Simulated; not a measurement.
# Au4Ho2, PBE: a self-consistent calculation at fixed positions

Program: an electronic-structure code (development build), plane waves with its own PAW datasets. The cell is a known structure type with other elements put in, then strained and with its atoms displaced. It was generated, and needn't be a real material.

## Input

Lengths are in Å, energies in eV and positions fractional. Keys for the starting density, mixing and convergence are left out.

```yaml
crystal:
  lattice:
    - [-2.285956, 3.736411, 3.931093]
    - [4.653462, 0.0793, -0.026233]
    - [2.412155, 3.664738, -3.789931]
  atoms:
    - { symbol: Au, position: [0.219116, 0.172847, 0.891348] }
    - { symbol: Au, position: [0.63547, 0.182373, 0.267841] }
    - { symbol: Au, position: [0.785237, 0.840482, 0.120297] }
    - { symbol: Au, position: [0.391343, 0.821034, 0.728343] }
    - { symbol: Ho, position: [0.803639, 0.541818, 0.719908] }
    - { symbol: Ho, position: [0.220044, 0.465228, 0.304304] }
kpoints:
  mp_grid: { grid: [4, 5, 4], shift: [0.0, 0.0, 0.5] }
magnetization:
  spin_polarized: false
scf:
  occupations: { method: fermi_dirac }
  lower_state_search: "off"
hamiltonian:
  pseudopotentials: { kind: paw }
  xc: pbe
basis:
  ecutwfc: 420
```

## Result

- Free energy: -75235.5910 eV per cell, -12539.2652 eV per atom (its zero depends on the PAW datasets)
- Energy extrapolated to zero smearing: -75234.8702 eV per cell
- Valence electrons: 118
- k-points at the start of the run: 40
- Spin: not polarised

Electrons near each atom are the smooth valence density's integral over a sphere (radii in Å: Au 1.40, Ho 1.40). The spheres may overlap, only waves up to 11 Å⁻¹ are summed, and the values aren't ionic charges.

| Atom | Electrons |
|---|---|
| Au 1 | 17.98 |
| Au 2 | 17.99 |
| Au 3 | 18.02 |
| Au 4 | 17.95 |
| Ho 5 | 18.89 |
| Ho 6 | 18.88 |

Long-wave Fourier components of the smooth valence density, as its integral over the cell times exp(-iG·r), in electrons:

| h k l | d, Å | Re | Im |
|---|---|---|---|
| 1 0 0 | 5.437 | -7.38 | 1.19 |
| 0 0 1 | 5.229 | 11.0 | -0.22 |
| 1 -1 -1 | 4.002 | -2.56 | -0.95 |
| 0 1 1 | 3.999 | 0.57 | -2.24 |
| 0 1 0 | 3.958 | -4.47 | -0.05 |
| 1 -1 0 | 3.877 | -0.18 | 2.73 |
| 1 0 -1 | 3.845 | -3.40 | 1.35 |
| 1 0 1 | 3.697 | 12.8 | 1.97 |
| 1 1 0 | 2.786 | -21.4 | 1.41 |
| 2 -1 -1 | 2.773 | -23.5 | -1.15 |
| 1 1 1 | 2.771 | 41.5 | -5.68 |
| 1 -1 -2 | 2.758 | 26.9 | -0.80 |
| 0 1 2 | 2.728 | 39.6 | -6.54 |
| 2 0 0 | 2.718 | -40.4 | 3.66 |

This state isn't known to be the ground state.
